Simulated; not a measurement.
# Se2ZrTi, ωPBEh: a self-consistent calculation at fixed positions

Program: an electronic-structure code (development build), plane waves with its own PAW datasets. The cell is a known structure type with other elements put in, then strained and with its atoms displaced. It was generated, and needn't be a real material.

## Input

Lengths are in Å, energies in eV and positions fractional. Keys for the starting density, mixing and convergence are left out.

```yaml
crystal:
  lattice:
    - [3.58761, 0.072003, -0.052625]
    - [-1.731448, 3.197351, -0.019468]
    - [-0.141126, -2.25557, 6.187815]
  atoms:
    - { symbol: Se, position: [0.253037, 0.466197, 0.69257], spin: 0.0 }
    - { symbol: Se, position: [0.750323, 0.519739, 0.309028], spin: 0.0 }
    - { symbol: Zr, position: [0.484562, 0.976642, 0.481652], spin: 0.0 }
    - { symbol: Ti, position: [0.995934, 0.007823, 0.994934], spin: 1.0 }
kpoints:
  mp_grid: { grid: [6, 6, 3], shift: [0, 0, 0] }
magnetization:
  spin_polarized: true
scf:
  occupations: { method: fermi_dirac }
hamiltonian:
  pseudopotentials: { kind: paw }
  xc: wpbeh
basis:
  ecutwfc: 420
```

## Result

- Free energy: -17625.8324 eV per cell, -4406.4581 eV per atom (its zero depends on the PAW datasets)
- Energy extrapolated to zero smearing: -17625.8087 eV per cell
- Valence electrons: 56
- k-points at the start of the run: 56
- Spin: collinear
- Total spin moment of the cell: about 1.6 μB

Electrons near each atom are the smooth valence density's integral over a sphere (radii in Å: Se 1.40, Zr 1.40, Ti 1.40). The spheres may overlap, only waves up to 11 Å⁻¹ are summed, and the values aren't ionic charges. The spin moments are the program's own, from other spheres that don't overlap.

| Atom | Electrons | Spin moment, μB |
|---|---|---|
| Se 1 | 15.62 | 0.00 |
| Se 2 | 15.81 | -0.01 |
| Zr 3 | 10.86 | -0.13 |
| Ti 4 | 10.64 | 1.58 |

Long-wave Fourier components of the smooth valence density, as its integral over the cell times exp(-iG·r), in electrons:

| h k l | d, Å | Re | Im |
|---|---|---|---|
| 0 0 1 | 6.153 | -9.75 | -0.76 |
| 0 1 -1 | 3.198 | 5.63 | -0.61 |
| 1 0 0 | 3.119 | 1.07 | -0.44 |
| 0 0 2 | 3.077 | -3.09 | 2.05 |
| 1 0 -1 | 3.051 | -7.05 | -0.06 |
| 1 -1 0 | 3.048 | 5.16 | 0.67 |
| 0 1 0 | 3.021 | -8.32 | -0.42 |
| 1 -1 1 | 2.915 | -8.16 | 2.45 |
| 0 1 -2 | 2.684 | 28.9 | -0.26 |
| 1 -1 -1 | 2.578 | 28.0 | -1.35 |
| 1 0 1 | 2.573 | 29.5 | 1.11 |
| 1 0 -2 | 2.463 | 14.5 | 0.36 |
| 0 1 1 | 2.396 | 11.3 | -0.86 |
| 1 -1 2 | 2.353 | 11.3 | -0.57 |

This state isn't known to be the ground state.
